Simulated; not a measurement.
# Ni2Hg2, RPBE with spin-orbit coupling: a self-consistent calculation at fixed positions

Program: an electronic-structure code (development build), plane waves with its own PAW datasets. The cell matches entry 7221237 of the Crystallography Open Database, at 0.966 times its volume per atom.

## Input

Lengths are in Å, energies in eV and positions fractional. Keys for the starting density, mixing and convergence are left out.

```yaml
crystal:
  lattice:
    - [4.17209015, 0.0, 0.0]
    - [0.0, 4.17209015, 0.0]
    - [0.0, 0.0, 3.10435144]
  atoms:
    - { symbol: Ni, position: [0.0, 0.5, 0.5], spin: 2, spin_axis: [0.0, 0.0, 1.0] }
    - { symbol: Ni, position: [0.5, 0.0, 0.5], spin: 2, spin_axis: [0.0, 0.0, 1.0] }
    - { symbol: Hg, position: [0.0, 0.0, 0.0] }
    - { symbol: Hg, position: [0.5, 0.5, 0.0] }
kpoints:
  mp_grid: { grid: [4, 4, 6], shift: [0.0, 0.0, 0.0] }
magnetization:
  noncollinear: true
  spin_orbit: true
scf:
  occupations: { method: fermi_dirac }
hamiltonian:
  pseudopotentials: { kind: paw_fr }
  xc: rpbe
basis:
  ecutwfc: 420
```

## Result

- Free energy: -39425.7888 eV per cell, -9856.4472 eV per atom (its zero depends on the PAW datasets)
- Energy extrapolated to zero smearing: -39425.7637 eV per cell
- Valence electrons: 76
- k-points at the start of the run: 24
- Spin: spinor wavefunctions, with every site's spin moment under 0.01 μB

Electrons near each atom are the smooth valence density's integral over a sphere (radii in Å: Ni 1.38, Hg 1.40). The spheres may overlap, only waves up to 11 Å⁻¹ are summed, and the values aren't ionic charges.

| Atom | Electrons |
|---|---|
| Ni 1 | 17.88 |
| Ni 2 | 17.88 |
| Hg 3 | 19.06 |
| Hg 4 | 19.06 |

Long-wave Fourier components of the smooth valence density, as its integral over the cell times exp(-iG·r), in electrons:

| h k l | d, Å | Re | Im |
|---|---|---|---|
| 0 0 1 | 3.104 | -2.10 | 0.00 |
| 1 1 0 | 2.950 | -2.49 | 0.00 |
| 1 -1 0 | 2.950 | -2.49 | 0.00 |
| 1 1 1 | 2.139 | 39.2 | 0.00 |
| 1 1 -1 | 2.139 | 39.2 | 0.00 |
| 1 -1 1 | 2.139 | 39.2 | 0.00 |
| 1 -1 -1 | 2.139 | 39.2 | 0.00 |
| 0 2 0 | 2.086 | 38.2 | 0.00 |
| 2 0 0 | 2.086 | 38.2 | 0.00 |
| 0 2 1 | 1.731 | -6.53 | 0.00 |
| 0 2 -1 | 1.731 | -6.53 | 0.00 |
| 2 0 1 | 1.731 | -6.53 | 0.00 |
| 2 0 -1 | 1.731 | -6.53 | 0.00 |
| 0 0 2 | 1.552 | 25.8 | 0.00 |

This state isn't known to be the ground state.
